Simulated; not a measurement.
# Br6O2, HSE06: a self-consistent calculation at fixed positions

Program: an electronic-structure code (development build), plane waves with its own PAW datasets. The cell is a crystal's, with a point defect. It was generated, and needn't be a real material.

## Input

Lengths are in Å, energies in eV and positions fractional. Keys for the starting density, mixing and convergence are left out.

```yaml
crystal:
  lattice:
    - [7.407044, -0.052454, -0.060405]
    - [-3.748949, 6.368473, 0.156094]
    - [-0.034482, 0.082982, 3.997026]
  atoms:
    - { symbol: Br, position: [0.369332, 0.279823, 0.24631] }
    - { symbol: Br, position: [0.068574, 0.392421, 0.749094] }
    - { symbol: Br, position: [0.680549, 0.083736, 0.237165] }
    - { symbol: Br, position: [0.615741, 0.69793, 0.76732] }
    - { symbol: Br, position: [0.870248, 0.597955, 0.209727] }
    - { symbol: O, position: [0.33668, 0.920031, 0.707322] }
    - { symbol: Br, position: [0.273969, 0.659277, 0.271183] }
    - { symbol: O, position: [0.681751, 0.328732, 0.778353] }
kpoints:
  mp_grid: { grid: [2, 2, 3], shift: [0, 0, 0] }
magnetization:
  spin_polarized: false
scf:
  occupations: { method: fermi_dirac, width: 0.149 }
hamiltonian:
  pseudopotentials: { kind: paw }
  xc: hse06
total_charge: 2
basis:
  ecutwfc: 420
```

## Result

The hybrid ran on the mesh above. Its free energy and density were then corrected to a 3×3×5 mesh, by adding the change that a PBE run showed between the two meshes.

- Free energy: -17831.7145 eV per cell, -2228.9643 eV per atom (its zero depends on the PAW datasets)
- Valence electrons: 52
- k-points at the start of the run: 8
- Spin: not polarised

Electrons near each atom are the smooth valence density's integral over a sphere (radii in Å: Br 1.40, O 0.95). The spheres may overlap, only waves up to 11 Å⁻¹ are summed, and the values aren't ionic charges.

| Atom | Electrons |
|---|---|
| Br 1 | 5.52 |
| Br 2 | 5.69 |
| Br 3 | 5.51 |
| Br 4 | 5.62 |
| Br 5 | 5.54 |
| O 6 | 5.10 |
| Br 7 | 5.58 |
| O 8 | 5.10 |

Long-wave Fourier components of the smooth valence density, as its integral over the cell times exp(-iG·r), in electrons:

| h k l | d, Å | Re | Im |
|---|---|---|---|
| 1 -1 0 | 6.433 | -10.5 | -1.23 |
| 1 0 0 | 6.356 | -7.51 | 1.18 |
| 0 1 0 | 6.338 | -7.50 | -0.87 |
| 0 0 1 | 3.994 | 0.87 | 2.03 |
| 2 -1 0 | 3.703 | 1.78 | 3.06 |
| 1 -2 0 | 3.692 | -0.68 | -0.14 |
| 1 1 0 | 3.648 | -2.44 | -2.07 |
| 1 -1 -1 | 3.447 | 0.68 | 1.61 |
| 0 1 1 | 3.442 | -1.39 | -0.70 |
| 1 0 1 | 3.392 | -0.84 | 1.48 |
| 1 0 -1 | 3.373 | 1.85 | 4.81 |
| 1 -1 1 | 3.342 | 1.38 | -3.32 |
| 0 1 -1 | 3.319 | -2.02 | -1.15 |
| 2 -2 0 | 3.216 | 0.73 | 0.79 |

This state isn't known to be the ground state.
